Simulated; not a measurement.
# Cr4Se8Ga, PBE: a self-consistent calculation at fixed positions

Program: an electronic-structure code (development build), plane waves with its own PAW datasets. The cell is a known structure type with other elements put in, at an estimated volume. It was generated, and needn't be a real material.

## Input

Lengths are in Å, energies in eV and positions fractional. Keys for the starting density, mixing and convergence are left out.

```yaml
crystal:
  lattice:
    - [0.0, 5.079584, 5.079584]
    - [5.079584, 0.0, 5.079584]
    - [5.079584, 5.079584, 0.0]
  atoms:
    - { symbol: Cr, position: [0.3974, 0.3974, 0.3974] }
    - { symbol: Cr, position: [0.8078, 0.3974, 0.3974] }
    - { symbol: Cr, position: [0.3974, 0.3974, 0.8078] }
    - { symbol: Cr, position: [0.3974, 0.8078, 0.3974] }
    - { symbol: Se, position: [0.6343, 0.6343, 0.6343] }
    - { symbol: Se, position: [0.0971, 0.6343, 0.6343] }
    - { symbol: Se, position: [0.6343, 0.6343, 0.0971] }
    - { symbol: Se, position: [0.6343, 0.0971, 0.6343] }
    - { symbol: Se, position: [0.135, 0.135, 0.135] }
    - { symbol: Se, position: [0.595, 0.135, 0.135] }
    - { symbol: Se, position: [0.135, 0.135, 0.595] }
    - { symbol: Se, position: [0.135, 0.595, 0.135] }
    - { symbol: Ga, position: [0.0, 0.0, 0.0] }
kpoints:
  mp_grid: { grid: [3, 3, 3], shift: [0.0, 0.0, 0.0] }
magnetization:
  spin_polarized: false
scf:
  occupations: { method: fermi_dirac, width: 0.0554 }
  lower_state_search: "off"
hamiltonian:
  pseudopotentials: { kind: paw }
  xc: pbe
basis:
  ecutwfc: 420
```

## Result

- Free energy: -61052.0057 eV per cell, -4696.3081 eV per atom (its zero depends on the PAW datasets)
- Energy extrapolated to zero smearing: -61051.9399 eV per cell
- Valence electrons: 197
- k-points at the start of the run: 4
- Spin: not polarised

Electrons near each atom are the smooth valence density's integral over a sphere (radii in Å: Cr 1.40, Se 1.40, Ga 1.40). The spheres may overlap, only waves up to 11 Å⁻¹ are summed, and the values aren't ionic charges.

| Atom | Electrons |
|---|---|
| Cr 1 | 13.39 |
| Cr 2 | 13.39 |
| Cr 3 | 13.39 |
| Cr 4 | 13.39 |
| Se 5 | 15.06 |
| Se 6 | 15.06 |
| Se 7 | 15.06 |
| Se 8 | 15.06 |
| Se 9 | 15.03 |
| Se 10 | 15.03 |
| Se 11 | 15.03 |
| Se 12 | 15.03 |
| Ga 13 | 12.33 |

Long-wave Fourier components of the smooth valence density, as its integral over the cell times exp(-iG·r), in electrons:

| h k l | d, Å | Re | Im |
|---|---|---|---|
| 0 0 1 | 5.865 | -14.1 | -11.0 |
| 0 1 0 | 5.865 | -14.1 | -11.0 |
| 1 0 0 | 5.865 | -14.1 | -11.0 |
| 1 1 1 | 5.865 | -14.1 | 11.0 |
| 0 1 1 | 5.080 | 11.2 | 0.00 |
| 1 0 1 | 5.080 | 11.2 | 0.00 |
| 1 1 0 | 5.080 | 11.2 | 0.00 |
| 0 1 -1 | 3.592 | 14.4 | 0.00 |
| 1 0 -1 | 3.592 | 14.4 | 0.00 |
| 1 1 2 | 3.592 | 14.4 | 0.00 |
| 1 -1 0 | 3.592 | 14.4 | 0.00 |
| 1 2 1 | 3.592 | 14.4 | 0.00 |
| 2 1 1 | 3.592 | 14.4 | 0.00 |
| 0 1 2 | 3.063 | 17.7 | -12.7 |

This state isn't known to be the ground state.
